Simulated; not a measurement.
# Sc4Pt6Ti4, a composed functional: a self-consistent calculation at fixed positions

Program: an electronic-structure code (development build), plane waves with its own PAW datasets. The cell is a slab in vacuum. It was generated, and needn't be a real material.

## Input

Lengths are in Å, energies in eV and positions fractional. Keys for the starting density, mixing and convergence are left out.

```yaml
crystal:
  lattice:
    - [8.555142, 0.0, 0.0]
    - [-0.016321, 3.953532, 0.0]
    - [0.0, 0.0, 18.996171]
  atoms:
    - { symbol: Sc, position: [0.166015, 0.01926, 0.311789], spin: 0.0 }
    - { symbol: Sc, position: [0.82994, 0.999072, 0.041859], spin: 0.0 }
    - { symbol: Sc, position: [0.320478, 0.047912, 0.140702], spin: 0.0 }
    - { symbol: Sc, position: [0.660214, 0.992429, 0.211544], spin: 0.0 }
    - { symbol: Pt, position: [0.409349, 0.554795, 0.234718], spin: 0.0 }
    - { symbol: Pt, position: [0.575089, 0.512712, 0.11183], spin: 0.0 }
    - { symbol: Pt, position: [0.09001, 0.500963, 0.07188], spin: 0.0 }
    - { symbol: Pt, position: [0.902604, 0.469857, 0.286343], spin: 0.0 }
    - { symbol: Pt, position: [0.004629, 0.976901, 0.177526], spin: 0.0 }
    - { symbol: Pt, position: [0.4994, 0.989744, 0.008062], spin: 0.0 }
    - { symbol: Ti, position: [0.149888, 0.520058, 0.204493], spin: 1.0 }
    - { symbol: Ti, position: [0.854486, 0.522752, 0.144892], spin: -1.0 }
    - { symbol: Ti, position: [0.338663, 0.515046, 0.031095], spin: 1.0 }
    - { symbol: Ti, position: [0.652608, 0.488673, 0.319749], spin: -1.0 }
kpoints:
  mp_grid: { grid: [2, 5, 1], shift: [0.5, 0.0, 0.0] }
magnetization:
  spin_polarized: true
scf:
  occupations: { method: fermi_dirac }
hamiltonian:
  pseudopotentials: { kind: paw }
  xc:
    exchange: { pbe: { weight: 1.0, kappa: 1.061, mu: 0.16 } }
    correlation: { pbe: 1.0 }
basis:
  ecutwfc: 420
```

## Result

- Free energy: -93003.4549 eV per cell, -6643.1039 eV per atom (its zero depends on the PAW datasets)
- Energy extrapolated to zero smearing: -93003.1909 eV per cell
- Valence electrons: 200
- k-points at the start of the run: 5
- Spin: collinear
- Total spin moment of the cell: about -0.8 μB

Electrons near each atom are the smooth valence density's integral over a sphere (radii in Å: Sc 1.40, Pt 1.40, Ti 1.40). The spheres may overlap, only waves up to 11 Å⁻¹ are summed, and the values aren't ionic charges. The spin moments are the program's own, from other spheres that don't overlap.

| Atom | Electrons | Spin moment, μB |
|---|---|---|
| Sc 1 | 9.40 | 0.00 |
| Sc 2 | 9.45 | 0.04 |
| Sc 3 | 9.81 | 0.01 |
| Sc 4 | 9.69 | -0.07 |
| Pt 5 | 17.16 | 0.01 |
| Pt 6 | 17.13 | 0.00 |
| Pt 7 | 17.22 | 0.00 |
| Pt 8 | 17.10 | 0.03 |
| Pt 9 | 17.49 | 0.00 |
| Pt 10 | 17.03 | 0.00 |
| Ti 11 | 11.92 | 0.00 |
| Ti 12 | 11.67 | 0.06 |
| Ti 13 | 11.43 | 0.02 |
| Ti 14 | 11.04 | -0.58 |

Long-wave Fourier components of the smooth valence density, as its integral over the cell times exp(-iG·r), in electrons:

| h k l | d, Å | Re | Im |
|---|---|---|---|
| 0 0 1 | 18.996 | 85.8 | -136 |
| 0 0 2 | 9.498 | -31.0 | -66.7 |
| 1 0 0 | 8.555 | 0.08 | -2.32 |
| 1 0 1 | 7.801 | -9.62 | -20.0 |
| 1 0 -1 | 7.801 | -12.1 | 4.22 |
| 1 0 2 | 6.357 | -27.4 | -8.68 |
| 1 0 -2 | 6.357 | -13.4 | -0.86 |
| 0 0 3 | 6.332 | 2.89 | -1.43 |
| 1 0 3 | 5.090 | -14.5 | 4.62 |
| 1 0 -3 | 5.090 | -15.0 | 1.65 |
| 0 0 4 | 4.749 | 18.0 | -22.6 |
| 2 0 0 | 4.277 | 23.4 | -0.22 |
| 2 0 1 | 4.173 | 16.8 | -7.32 |
| 2 0 -1 | 4.173 | 21.6 | 14.6 |

This state isn't known to be the ground state.
